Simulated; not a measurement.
# Sr2TiO4, a composed functional: a self-consistent calculation at fixed positions

Program: an electronic-structure code (development build), plane waves with its own PAW datasets. The cell is strained, with displaced atoms. It was generated, and needn't be a real material.

## Input

Lengths are in Å, energies in eV and positions fractional. Keys for the starting density, mixing and convergence are left out.

```yaml
crystal:
  lattice:
    - [-0.028416, 3.890772, 0.010143]
    - [3.784926, -0.028416, 0.046674]
    - [1.802549, 1.914725, -6.2433]
  atoms:
    - { symbol: Sr, position: [0.351314, 0.293511, 0.329556] }
    - { symbol: Sr, position: [0.638516, 0.596151, 0.707608] }
    - { symbol: Ti, position: [0.971772, 0.047154, 0.992368] }
    - { symbol: O, position: [0.517104, 0.974799, 0.025273] }
    - { symbol: O, position: [0.973212, 0.509215, 0.982695] }
    - { symbol: O, position: [0.185059, 0.16588, 0.65842] }
    - { symbol: O, position: [0.834894, 0.786141, 0.342301] }
kpoints:
  mp_grid: { grid: [5, 5, 3], shift: [0.0, 0.0, 0.0] }
magnetization:
  spin_polarized: false
scf:
  occupations: { method: fermi_dirac }
hamiltonian:
  pseudopotentials: { kind: paw }
  xc: { exchange: { rpbe: 0.8, b88: 0.2 }, correlation: pbe }
basis:
  ecutwfc: 420
```

## Result

- Free energy: -11894.4309 eV per cell, -1699.2044 eV per atom (its zero depends on the PAW datasets)
- Energy extrapolated to zero smearing: -11894.4309 eV per cell
- Valence electrons: 56
- k-points at the start of the run: 38
- Spin: not polarised

Electrons near each atom are the smooth valence density's integral over a sphere (radii in Å: Sr 1.40, Ti 1.40, O 0.95). The spheres may overlap, only waves up to 11 Å⁻¹ are summed, and the values aren't ionic charges.

| Atom | Electrons |
|---|---|
| Sr 1 | 8.31 |
| Sr 2 | 8.21 |
| Ti 3 | 12.46 |
| O 4 | 5.80 |
| O 5 | 5.83 |
| O 6 | 5.73 |
| O 7 | 5.65 |

Long-wave Fourier components of the smooth valence density, as its integral over the cell times exp(-iG·r), in electrons:

| h k l | d, Å | Re | Im |
|---|---|---|---|
| 0 0 1 | 6.270 | 9.36 | 0.87 |
| 1 0 0 | 3.721 | 5.52 | 2.36 |
| 1 0 1 | 3.710 | 7.40 | 4.78 |
| 0 1 0 | 3.647 | 5.18 | -3.04 |
| 0 1 1 | 3.598 | 7.72 | -2.85 |
| 0 0 2 | 3.135 | 5.64 | 1.99 |
| 1 0 -1 | 2.856 | 6.41 | 2.73 |
| 1 0 2 | 2.840 | 6.40 | 4.25 |
| 0 1 -1 | 2.840 | 5.37 | 2.20 |
| 0 1 2 | 2.772 | 6.34 | -3.05 |
| 1 -1 0 | 2.733 | 14.0 | -1.14 |
| 1 1 1 | 2.692 | 14.5 | 1.90 |
| 1 -1 1 | 2.518 | -9.72 | 5.83 |
| 1 1 0 | 2.493 | -8.87 | -2.55 |

This state isn't known to be the ground state.
